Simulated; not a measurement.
# AlRu, PBE: a self-consistent calculation at fixed positions

Program: an electronic-structure code (development build), plane waves with its own PAW datasets. The cell is a known structure type with other elements put in, then strained and with its atoms displaced. It was generated, and needn't be a real material.

## Input

Lengths are in Å, energies in eV and positions fractional. Keys for the starting density, mixing and convergence are left out.

```yaml
crystal:
  lattice:
    - [2.844724, 0.011997, 0.042354]
    - [0.011997, 2.955751, -0.046056]
    - [0.042354, -0.046056, 2.864963]
  atoms:
    - { symbol: Al, position: [0.101947, 0.982812, 0.938814] }
    - { symbol: Ru, position: [0.44689, 0.433933, 0.450679] }
kpoints:
  mp_grid: { grid: [6, 6, 6], shift: [0.5, 0.5, 0.5] }
magnetization:
  spin_polarized: false
scf:
  occupations: { method: fermi_dirac }
  lower_state_search: "off"
hamiltonian:
  pseudopotentials: { kind: paw }
  xc: pbe
basis:
  ecutwfc: 420
```

## Result

- Free energy: -6415.9483 eV per cell, -3207.9741 eV per atom (its zero depends on the PAW datasets)
- Energy extrapolated to zero smearing: -6415.9250 eV per cell
- Valence electrons: 19
- k-points at the start of the run: 108
- Spin: not polarised

Electrons near each atom are the smooth valence density's integral over a sphere (radii in Å: Al 1.40, Ru 1.40). The spheres may overlap, only waves up to 11 Å⁻¹ are summed, and the values aren't ionic charges.

| Atom | Electrons |
|---|---|
| Al 1 | 3.49 |
| Ru 2 | 15.84 |

Long-wave Fourier components of the smooth valence density, as its integral over the cell times exp(-iG·r), in electrons:

| h k l | d, Å | Re | Im |
|---|---|---|---|
| 0 1 0 | 2.954 | -8.24 | -3.85 |
| 0 0 1 | 2.863 | -8.45 | -2.66 |
| 1 0 0 | 2.844 | -8.37 | -3.40 |
| 0 1 -1 | 2.090 | 6.06 | 0.67 |
| 1 1 0 | 2.058 | 4.30 | 4.13 |
| 1 0 1 | 2.048 | 4.70 | 3.61 |
| 1 -1 0 | 2.040 | 5.86 | -0.43 |
| 0 1 1 | 2.024 | 4.27 | 3.81 |
| 1 0 -1 | 1.988 | 5.59 | 0.24 |
| 1 -1 1 | 1.696 | -4.30 | -0.90 |
| 1 1 -1 | 1.672 | -3.83 | -1.59 |
| 1 1 1 | 1.671 | -2.20 | -3.53 |
| 1 -1 -1 | 1.628 | -3.63 | 1.64 |
| 0 2 0 | 1.477 | 1.80 | 2.09 |

This state isn't known to be the ground state.
